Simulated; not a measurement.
# Sc4Si4Zn2, a composed functional: a self-consistent calculation at fixed positions

Program: an electronic-structure code (development build), plane waves with its own PAW datasets. The cell is a known structure type with other elements put in, at an estimated volume. It was generated, and needn't be a real material.

## Input

Lengths are in Å, energies in eV and positions fractional. Keys for the starting density, mixing and convergence are left out.

```yaml
crystal:
  lattice:
    - [7.097775, 0.0, 0.0]
    - [0.0, 7.097775, 0.0]
    - [0.0, 0.0, 3.88381]
  atoms:
    - { symbol: Sc, position: [0.17314, 0.67314, 0.5] }
    - { symbol: Sc, position: [0.32686, 0.17314, 0.5] }
    - { symbol: Sc, position: [0.82686, 0.32686, 0.5] }
    - { symbol: Sc, position: [0.67314, 0.82686, 0.5] }
    - { symbol: Si, position: [0.37478, 0.87478, 0.0] }
    - { symbol: Si, position: [0.12522, 0.37478, 0.0] }
    - { symbol: Si, position: [0.62522, 0.12522, 0.0] }
    - { symbol: Si, position: [0.87478, 0.62522, 0.0] }
    - { symbol: Zn, position: [0.0, 0.0, 0.0] }
    - { symbol: Zn, position: [0.5, 0.5, 0.0] }
kpoints:
  mp_grid: { grid: [3, 3, 5], shift: [0.0, 0.0, 0.5] }
magnetization:
  spin_polarized: false
scf:
  occupations: { method: fermi_dirac }
  lower_state_search: "off"
hamiltonian:
  pseudopotentials: { kind: paw }
  xc:
    exchange: { pbe: { weight: 1.0, kappa: 0.507, mu: 0.1657 } }
    correlation: lyp
basis:
  ecutwfc: 420
```

## Result

- Free energy: -17565.7410 eV per cell, -1756.5741 eV per atom (its zero depends on the PAW datasets)
- Energy extrapolated to zero smearing: -17565.6765 eV per cell
- Valence electrons: 84
- k-points at the start of the run: 9
- Spin: not polarised

Electrons near each atom are the smooth valence density's integral over a sphere (radii in Å: Sc 1.40, Si 1.40, Zn 1.40). The spheres may overlap, only waves up to 11 Å⁻¹ are summed, and the values aren't ionic charges.

| Atom | Electrons |
|---|---|
| Sc 1 | 9.52 |
| Sc 2 | 9.52 |
| Sc 3 | 9.52 |
| Sc 4 | 9.52 |
| Si 5 | 3.35 |
| Si 6 | 3.35 |
| Si 7 | 3.35 |
| Si 8 | 3.35 |
| Zn 9 | 11.13 |
| Zn 10 | 11.13 |

Long-wave Fourier components of the smooth valence density, as its integral over the cell times exp(-iG·r), in electrons:

| h k l | d, Å | Re | Im |
|---|---|---|---|
| 1 1 0 | 5.019 | 8.06 | 0.00 |
| 1 -1 0 | 5.019 | 8.06 | 0.00 |
| 0 0 1 | 3.884 | -3.88 | 0.00 |
| 0 2 0 | 3.549 | 2.04 | 0.00 |
| 2 0 0 | 3.549 | 2.04 | 0.00 |
| 1 2 0 | 3.174 | -15.5 | 0.00 |
| 1 -2 0 | 3.174 | 15.5 | 0.00 |
| 2 1 0 | 3.174 | 15.5 | 0.00 |
| 2 -1 0 | 3.174 | -15.5 | 0.00 |
| 1 1 1 | 3.071 | 20.3 | 0.00 |
| 1 1 -1 | 3.071 | 20.3 | 0.00 |
| 1 -1 1 | 3.071 | 20.3 | 0.00 |
| 1 -1 -1 | 3.071 | 20.3 | 0.00 |
| 0 2 1 | 2.620 | 28.1 | 0.00 |

This state isn't known to be the ground state.
